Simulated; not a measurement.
# Zn2K2Cd2, a composed functional: a self-consistent calculation at fixed positions

Program: an electronic-structure code (development build), plane waves with its own PAW datasets. The cell is a known structure type with other elements put in, at an estimated volume. It was generated, and needn't be a real material.

## Input

Lengths are in Å, energies in eV and positions fractional. Keys for the starting density, mixing and convergence are left out.

```yaml
crystal:
  lattice:
    - [4.762689, 0.0, 0.0]
    - [0.0, 4.762689, 0.0]
    - [0.0, 0.0, 8.034357]
  atoms:
    - { symbol: Zn, position: [0.75, 0.25, 0.5] }
    - { symbol: Zn, position: [0.25, 0.75, 0.5] }
    - { symbol: K, position: [0.25, 0.25, 0.153] }
    - { symbol: K, position: [0.75, 0.75, 0.847] }
    - { symbol: Cd, position: [0.25, 0.25, 0.721] }
    - { symbol: Cd, position: [0.75, 0.75, 0.279] }
kpoints:
  mp_grid: { grid: [3, 3, 1], shift: [0, 0, 0] }
magnetization:
  spin_polarized: false
scf:
  occupations: { method: fermi_dirac, width: 0.0241 }
hamiltonian:
  pseudopotentials: { kind: paw }
  xc: { exchange: pbe, correlation: pbe, exx: { coeff: 0.279 } }
basis:
  ecutwfc: 420
```

## Result

The hybrid ran on the mesh above. Its free energy and density were then corrected to a 4×4×3 mesh, by adding the change that a PBE run showed between the two meshes.

- Free energy: -26230.9126 eV per cell, -4371.8188 eV per atom (its zero depends on the PAW datasets)
- Valence electrons: 82
- k-points at the start of the run: 3
- Spin: not polarised

Electrons near each atom are the smooth valence density's integral over a sphere (radii in Å: Zn 1.40, K 1.40, Cd 1.40). The spheres may overlap, only waves up to 11 Å⁻¹ are summed, and the values aren't ionic charges.

| Atom | Electrons |
|---|---|
| Zn 1 | 10.97 |
| Zn 2 | 10.97 |
| K 3 | 7.87 |
| K 4 | 7.87 |
| Cd 5 | 18.69 |
| Cd 6 | 18.69 |

Long-wave Fourier components of the smooth valence density, as its integral over the cell times exp(-iG·r), in electrons:

| h k l | d, Å | Re | Im |
|---|---|---|---|
| 0 0 1 | 8.034 | -20.2 | 0.00 |
| 0 1 1 | 4.097 | 21.0 | 0.00 |
| 0 1 -1 | 4.097 | -21.0 | 0.00 |
| 1 0 1 | 4.097 | 21.0 | 0.00 |
| 1 0 -1 | 4.097 | -21.0 | 0.00 |
| 0 0 2 | 4.017 | -14.7 | 0.00 |
| 1 1 0 | 3.368 | -22.1 | 0.00 |
| 1 -1 0 | 3.368 | 22.1 | 0.00 |
| 1 1 1 | 3.106 | -18.2 | 0.00 |
| 1 1 -1 | 3.106 | -18.2 | 0.00 |
| 1 -1 1 | 3.106 | 18.2 | 0.00 |
| 1 -1 -1 | 3.106 | 18.2 | 0.00 |
| 0 1 2 | 3.071 | -19.3 | 0.00 |
| 0 1 -2 | 3.071 | 19.3 | 0.00 |

This state isn't known to be the ground state.
